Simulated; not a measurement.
# Se8B2Sc3Na, r2SCAN: a self-consistent calculation at fixed positions

Program: an electronic-structure code (development build), plane waves with its own PAW datasets. The cell is a known structure type with other elements put in, at an estimated volume. It was generated, and needn't be a real material.

## Input

Lengths are in Å, energies in eV and positions fractional. Keys for the starting density, mixing and convergence are left out.

```yaml
crystal:
  lattice:
    - [7.738045, 0.0, 0.0]
    - [-3.869023, 6.701344, 0.0]
    - [0.0, 0.0, 6.236559]
  atoms:
    - { symbol: Se, position: [0.33333, 0.66667, 0.76685] }
    - { symbol: Se, position: [0.66667, 0.33333, 0.23315] }
    - { symbol: Se, position: [0.65026, 0.82513, 0.23565] }
    - { symbol: Se, position: [0.17487, 0.82513, 0.23565] }
    - { symbol: Se, position: [0.17487, 0.34974, 0.23565] }
    - { symbol: Se, position: [0.82513, 0.65026, 0.76435] }
    - { symbol: Se, position: [0.82513, 0.17487, 0.76435] }
    - { symbol: Se, position: [0.34974, 0.17487, 0.76435] }
    - { symbol: B, position: [0.33333, 0.66667, 0.39265] }
    - { symbol: B, position: [0.66667, 0.33333, 0.60735] }
    - { symbol: Sc, position: [0.5, 0.0, 0.0] }
    - { symbol: Sc, position: [0.0, 0.5, 0.0] }
    - { symbol: Sc, position: [0.5, 0.5, 0.0] }
    - { symbol: Na, position: [0.0, 0.0, 0.5] }
kpoints:
  mp_grid: { grid: [3, 3, 3], shift: [0.0, 0.0, 0.0] }
magnetization:
  spin_polarized: false
scf:
  occupations: { method: fermi_dirac, width: 0.0137 }
  lower_state_search: "off"
hamiltonian:
  pseudopotentials: { kind: paw }
  xc: r2scan
basis:
  ecutwfc: 500
```

## Result

- Free energy: -52063.5115 eV per cell, -3718.8222 eV per atom (its zero depends on the PAW datasets)
- Energy extrapolated to zero smearing: -52063.5115 eV per cell
- Valence electrons: 176
- k-points at the start of the run: 7
- Spin: not polarised

Electrons near each atom are the smooth valence density's integral over a sphere (radii in Å: Se 1.40, B 1.15, Sc 1.40, Na 1.40). The spheres may overlap, only waves up to 11 Å⁻¹ are summed, and the values aren't ionic charges.

| Atom | Electrons |
|---|---|
| Se 1 | 15.14 |
| Se 2 | 15.14 |
| Se 3 | 15.11 |
| Se 4 | 15.11 |
| Se 5 | 15.11 |
| Se 6 | 15.11 |
| Se 7 | 15.11 |
| Se 8 | 15.11 |
| B 9 | 2.26 |
| B 10 | 2.26 |
| Sc 11 | 9.64 |
| Sc 12 | 9.64 |
| Sc 13 | 9.64 |
| Na 14 | 8.28 |

Long-wave Fourier components of the smooth valence density, as its integral over the cell times exp(-iG·r), in electrons:

| h k l | d, Å | Re | Im |
|---|---|---|---|
| 1 0 0 | 6.701 | -8.93 | 0.00 |
| 1 -1 0 | 6.701 | -8.93 | 0.00 |
| 0 1 0 | 6.701 | -8.93 | 0.00 |
| 0 0 1 | 6.237 | 26.8 | 0.00 |
| 1 0 1 | 4.565 | -20.0 | 0.00 |
| 1 0 -1 | 4.565 | -10.0 | 0.00 |
| 1 -1 1 | 4.565 | -10.0 | 0.00 |
| 1 -1 -1 | 4.565 | -20.0 | 0.00 |
| 0 1 1 | 4.565 | -10.0 | 0.00 |
| 0 1 -1 | 4.565 | -20.0 | 0.00 |
| 2 -1 0 | 3.869 | 3.46 | 0.00 |
| 1 1 0 | 3.869 | 3.46 | 0.00 |
| 1 -2 0 | 3.869 | 3.46 | 0.00 |
| 2 0 0 | 3.351 | -20.4 | 0.00 |

This state isn't known to be the ground state.
